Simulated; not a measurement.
# Si2Ni4, r2SCAN: a self-consistent calculation at fixed positions

Program: an electronic-structure code (development build), plane waves with its own PAW datasets. The cell is strained, with displaced atoms. It was generated, and needn't be a real material.

## Input

Lengths are in Å, energies in eV and positions fractional. Keys for the starting density, mixing and convergence are left out.

```yaml
crystal:
  lattice:
    - [2.005371, 3.345874, -7.7e-05]
    - [-1.912469, 3.292237, -0.007017]
    - [0.008951, -0.005283, 4.941951]
  atoms:
    - { symbol: Si, position: [0.331413, 0.34389, 0.746414] }
    - { symbol: Si, position: [0.668025, 0.662494, 0.251955] }
    - { symbol: Ni, position: [0.984691, 0.009191, 0.999764] }
    - { symbol: Ni, position: [0.001542, 0.005857, 0.493852] }
    - { symbol: Ni, position: [0.328874, 0.334725, 0.249664] }
    - { symbol: Ni, position: [0.664297, 0.66604, 0.747471] }
kpoints:
  mp_grid: { grid: [5, 5, 4], shift: [0.5, 0.0, 0.0] }
magnetization:
  spin_polarized: false
scf:
  occupations: { method: fermi_dirac }
  lower_state_search: "off"
hamiltonian:
  pseudopotentials: { kind: paw }
  xc: r2scan
basis:
  ecutwfc: 500
```

## Result

- Free energy: -24662.1818 eV per cell, -4110.3636 eV per atom (its zero depends on the PAW datasets)
- Energy extrapolated to zero smearing: -24662.1332 eV per cell
- Valence electrons: 80
- k-points at the start of the run: 51
- Spin: not polarised

Electrons near each atom are the smooth valence density's integral over a sphere (radii in Å: Si 1.40, Ni 1.38). The spheres may overlap, only waves up to 11 Å⁻¹ are summed, and the values aren't ionic charges.

| Atom | Electrons |
|---|---|
| Si 1 | 3.98 |
| Si 2 | 3.99 |
| Ni 3 | 18.10 |
| Ni 4 | 18.12 |
| Ni 5 | 18.41 |
| Ni 6 | 18.40 |

Long-wave Fourier components of the smooth valence density, as its integral over the cell times exp(-iG·r), in electrons:

| h k l | d, Å | Re | Im |
|---|---|---|---|
| 0 0 1 | 4.942 | -0.30 | -0.60 |
| 1 0 0 | 3.415 | 13.1 | 0.94 |
| 0 1 0 | 3.333 | 12.6 | -1.29 |
| 1 1 0 | 3.318 | 13.0 | -0.37 |
| 1 0 1 | 2.812 | -21.4 | 0.22 |
| 1 0 -1 | 2.807 | 21.5 | 2.19 |
| 0 1 -1 | 2.769 | 21.4 | -0.01 |
| 0 1 1 | 2.758 | -21.2 | -0.94 |
| 1 1 -1 | 2.758 | -21.1 | 1.34 |
| 1 1 1 | 2.752 | 21.3 | 1.30 |
| 0 0 2 | 2.471 | -1.07 | 0.53 |
| 1 0 2 | 2.004 | 31.6 | 2.17 |
| 1 0 -2 | 2.000 | 31.0 | 0.10 |
| 0 1 -2 | 1.989 | 31.1 | -2.03 |

This state isn't known to be the ground state.
